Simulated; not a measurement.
# As2Mn2O7, r2SCAN: a self-consistent calculation at fixed positions

Program: an electronic-structure code (development build), plane waves with its own PAW datasets. The cell matches entry 2104871 of the Crystallography Open Database, at 0.973 times its volume per atom.

## Input

Lengths are in Å, energies in eV and positions fractional. Keys for the starting density, mixing and convergence are left out.

```yaml
crystal:
  lattice:
    - [3.342265, 4.338543, 0.0]
    - [3.342265, -4.338543, 0.0]
    - [1.04769, 0.0, -4.640276]
  atoms:
    - { symbol: As, position: [0.77188, 0.77188, 0.4066] }
    - { symbol: As, position: [0.22812, 0.22812, 0.5934] }
    - { symbol: Mn, position: [0.69269, 0.30731, 0.0] }
    - { symbol: Mn, position: [0.30731, 0.69269, 0.0] }
    - { symbol: O, position: [0.6069, 0.6069, 0.7208] }
    - { symbol: O, position: [0.3931, 0.3931, 0.2792] }
    - { symbol: O, position: [0.0, 0.0, 0.5] }
    - { symbol: O, position: [0.6086, 0.926, 0.2164] }
    - { symbol: O, position: [0.074, 0.3914, 0.7836] }
    - { symbol: O, position: [0.3914, 0.074, 0.7836] }
    - { symbol: O, position: [0.926, 0.6086, 0.2164] }
kpoints:
  mp_grid: { grid: [4, 4, 4], shift: [0.0, 0.0, 0.0] }
magnetization:
  spin_polarized: false
scf:
  occupations: { method: fermi_dirac }
  lower_state_search: "off"
hamiltonian:
  pseudopotentials: { kind: paw }
  xc: r2scan
basis:
  ecutwfc: 500
```

## Result

- Free energy: -21509.2885 eV per cell, -1955.3899 eV per atom (its zero depends on the PAW datasets)
- Energy extrapolated to zero smearing: -21509.0693 eV per cell
- Valence electrons: 102
- k-points at the start of the run: 24
- Spin: not polarised

Electrons near each atom are the smooth valence density's integral over a sphere (radii in Å: As 1.40, Mn 1.40, O 0.95). The spheres may overlap, only waves up to 11 Å⁻¹ are summed, and the values aren't ionic charges.

| Atom | Electrons |
|---|---|
| As 1 | 17.20 |
| As 2 | 17.20 |
| Mn 3 | 14.19 |
| Mn 4 | 14.19 |
| O 5 | 5.86 |
| O 6 | 5.86 |
| O 7 | 6.03 |
| O 8 | 5.84 |
| O 9 | 5.84 |
| O 10 | 5.84 |
| O 11 | 5.84 |

Long-wave Fourier components of the smooth valence density, as its integral over the cell times exp(-iG·r), in electrons:

| h k l | d, Å | Re | Im |
|---|---|---|---|
| 0 1 0 | 5.213 | -7.51 | 0.00 |
| 1 0 0 | 5.213 | -7.51 | 0.00 |
| 0 0 1 | 4.640 | 2.11 | 0.00 |
| 1 -1 0 | 4.338 | 12.2 | 0.00 |
| 0 1 1 | 3.816 | 2.59 | 0.00 |
| 1 0 1 | 3.816 | 2.59 | 0.00 |
| 1 1 0 | 3.260 | -9.70 | 0.00 |
| 0 1 -1 | 3.198 | -28.1 | 0.00 |
| 1 0 -1 | 3.198 | -28.1 | 0.00 |
| 1 -1 1 | 3.169 | -40.6 | 0.00 |
| 1 -1 -1 | 3.169 | -40.6 | 0.00 |
| 1 1 1 | 2.996 | 43.0 | 0.00 |
| 1 -2 0 | 2.644 | 15.3 | 0.00 |
| 2 -1 0 | 2.644 | 15.3 | 0.00 |

This state isn't known to be the ground state.
